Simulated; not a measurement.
# S4Fe2K2, r2SCAN: a self-consistent calculation at fixed positions

Program: an electronic-structure code (development build), plane waves with its own PAW datasets. The cell matches entry 1527168 of the Crystallography Open Database, at 0.980 times its volume per atom.

## Input

Lengths are in Å, energies in eV and positions fractional. Keys for the starting density, mixing and convergence are left out.

```yaml
crystal:
  lattice:
    - [3.50115748, 5.60185197, 0.0]
    - [3.50115748, -5.60185197, 0.0]
    - [2.0525126, 0.0, -4.95520557]
  atoms:
    - { symbol: S, position: [0.306, 0.084, 0.9] }
    - { symbol: S, position: [0.916, 0.694, 0.6] }
    - { symbol: S, position: [0.694, 0.916, 0.1] }
    - { symbol: S, position: [0.084, 0.306, 0.4] }
    - { symbol: Fe, position: [0.992, 0.008, 0.75] }
    - { symbol: Fe, position: [0.008, 0.992, 0.25] }
    - { symbol: K, position: [0.355, 0.645, 0.75] }
    - { symbol: K, position: [0.645, 0.355, 0.25] }
kpoints:
  mp_grid: { grid: [3, 3, 4], shift: [0.5, 0.5, 0.0] }
magnetization:
  spin_polarized: true
scf:
  occupations: { method: fermi_dirac, width: 0.1422 }
hamiltonian:
  pseudopotentials: { kind: paw }
  xc: r2scan
basis:
  ecutwfc: 500
```

## Result

- Free energy: -15688.2820 eV per cell, -1961.0353 eV per atom (its zero depends on the PAW datasets)
- Energy extrapolated to zero smearing: -15688.2748 eV per cell
- Valence electrons: 74
- k-points at the start of the run: 19 (the crystal's symmetry wasn't imposed)
- Spin: collinear
- Total spin moment of the cell: about 0.0 μB

Electrons near each atom are the smooth valence density's integral over a sphere (radii in Å: S 1.32, Fe 1.40, K 1.40). The spheres may overlap, only waves up to 11 Å⁻¹ are summed, and the values aren't ionic charges. The spin moments are the program's own, from other spheres that don't overlap.

| Atom | Electrons | Spin moment, μB |
|---|---|---|
| S 1 | 5.44 | -0.01 |
| S 2 | 5.44 | -0.01 |
| S 3 | 5.44 | 0.01 |
| S 4 | 5.44 | 0.01 |
| Fe 5 | 15.91 | 3.18 |
| Fe 6 | 15.91 | -3.18 |
| K 7 | 7.82 | 0.00 |
| K 8 | 7.82 | 0.00 |

Long-wave Fourier components of the smooth valence density, as its integral over the cell times exp(-iG·r), in electrons:

| h k l | d, Å | Re | Im |
|---|---|---|---|
| 0 1 0 | 5.602 | 24.5 | 0.00 |
| 1 0 0 | 5.602 | 24.5 | 0.00 |
| 1 -1 0 | 5.602 | 28.1 | 0.00 |
| 0 1 1 | 4.531 | -2.91 | 0.00 |
| 1 0 1 | 4.531 | 2.91 | 0.00 |
| 1 -1 1 | 3.712 | -5.71 | 0.00 |
| 1 -1 -1 | 3.712 | 5.72 | 0.00 |
| 1 1 0 | 3.235 | 25.2 | 0.00 |
| 1 -2 0 | 3.234 | 31.0 | 0.00 |
| 2 -1 0 | 3.234 | 31.0 | 0.00 |
| 0 1 -1 | 3.220 | 14.6 | 0.00 |
| 1 0 -1 | 3.220 | -14.6 | 0.00 |
| 1 -2 -1 | 2.982 | 4.52 | 0.00 |
| 2 -1 1 | 2.982 | -4.52 | 0.00 |

This state isn't known to be the ground state.
